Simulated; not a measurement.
# TeO5Tb2NaNb, PBE: a self-consistent calculation at fixed positions

Program: an electronic-structure code (development build), plane waves with its own PAW datasets. The cell is a stack of two films. It was generated, and needn't be a real material.

## Input

Lengths are in Å, energies in eV and positions fractional. Keys for the starting density, mixing and convergence are left out.

```yaml
crystal:
  lattice:
    - [4.001494, 0.02767, 0.01534]
    - [-0.02767, -3.90578, 0.05154]
    - [0.041542, -0.139574, 10.655203]
  atoms:
    - { symbol: Te, position: [0.505987, 0.675829, 0.490105], spin: 0.0 }
    - { symbol: O, position: [0.006211, 0.679524, 0.189101], spin: 0.0 }
    - { symbol: O, position: [0.476173, 0.149501, 0.197349], spin: 0.0 }
    - { symbol: Tb, position: [0.498863, 0.670459, 0.093959], spin: 6.0 }
    - { symbol: Tb, position: [0.990227, 0.133609, 0.300741], spin: -6.0 }
    - { symbol: Na, position: [0.755847, 0.658685, 0.684041], spin: 0.0 }
    - { symbol: Nb, position: [0.23852, 0.124904, 0.868842], spin: 1.0 }
    - { symbol: O, position: [0.245662, 0.151017, 0.689257], spin: 0.0 }
    - { symbol: O, position: [0.243569, 0.657821, 0.864139], spin: 0.0 }
    - { symbol: O, position: [0.760678, 0.166777, 0.865914], spin: 0.0 }
kpoints:
  mp_grid: { grid: [5, 5, 2], shift: [0.0, 0.5, 0.5] }
magnetization:
  spin_polarized: true
scf:
  occupations: { method: fermi_dirac }
hamiltonian:
  pseudopotentials: { kind: paw }
  xc: pbe
basis:
  ecutwfc: 420
```

## Result

- Free energy: -35752.9685 eV per cell, -3575.2969 eV per atom (its zero depends on the PAW datasets)
- Energy extrapolated to zero smearing: -35752.8075 eV per cell
- Valence electrons: 106
- k-points at the start of the run: 25
- Spin: collinear
- Total spin moment of the cell: about -0.3 μB

Electrons near each atom are the smooth valence density's integral over a sphere (radii in Å: Te 1.40, O 0.95, Tb 1.40, Na 1.40, Nb 1.40). The spheres may overlap, only waves up to 11 Å⁻¹ are summed, and the values aren't ionic charges. The spin moments are the program's own, from other spheres that don't overlap.

| Atom | Electrons | Spin moment, μB |
|---|---|---|
| Te 1 | 14.17 | 0.01 |
| O 2 | 5.74 | 0.00 |
| O 3 | 5.73 | -0.01 |
| Tb 4 | 16.96 | 5.65 |
| Tb 5 | 16.83 | -5.76 |
| Na 6 | 8.55 | 0.00 |
| Nb 7 | 12.24 | -0.04 |
| O 8 | 5.56 | -0.03 |
| O 9 | 5.81 | 0.00 |
| O 10 | 5.72 | 0.00 |

Long-wave Fourier components of the smooth valence density, as its integral over the cell times exp(-iG·r), in electrons:

| h k l | d, Å | Re | Im |
|---|---|---|---|
| 0 0 1 | 10.652 | 8.46 | -7.94 |
| 0 0 2 | 5.326 | -13.4 | 0.58 |
| 1 0 0 | 4.001 | -10.1 | -6.17 |
| 0 1 0 | 3.905 | 3.00 | 8.52 |
| 1 0 1 | 3.756 | 0.67 | -10.9 |
| 1 0 -1 | 3.736 | -7.24 | -4.42 |
| 0 1 1 | 3.698 | 2.01 | -3.86 |
| 0 1 -1 | 3.635 | 0.62 | 0.59 |
| 0 0 3 | 3.551 | -14.4 | 3.57 |
| 1 0 2 | 3.211 | -16.6 | 17.4 |
| 0 1 2 | 3.189 | 7.75 | 34.2 |
| 1 0 -2 | 3.187 | -31.9 | -17.6 |
| 0 1 -2 | 3.110 | -34.4 | 4.16 |
| 1 -1 0 | 2.814 | 18.5 | 12.8 |

This state isn't known to be the ground state. An open f shell has many self-consistent states, and a run often ends in a higher one.
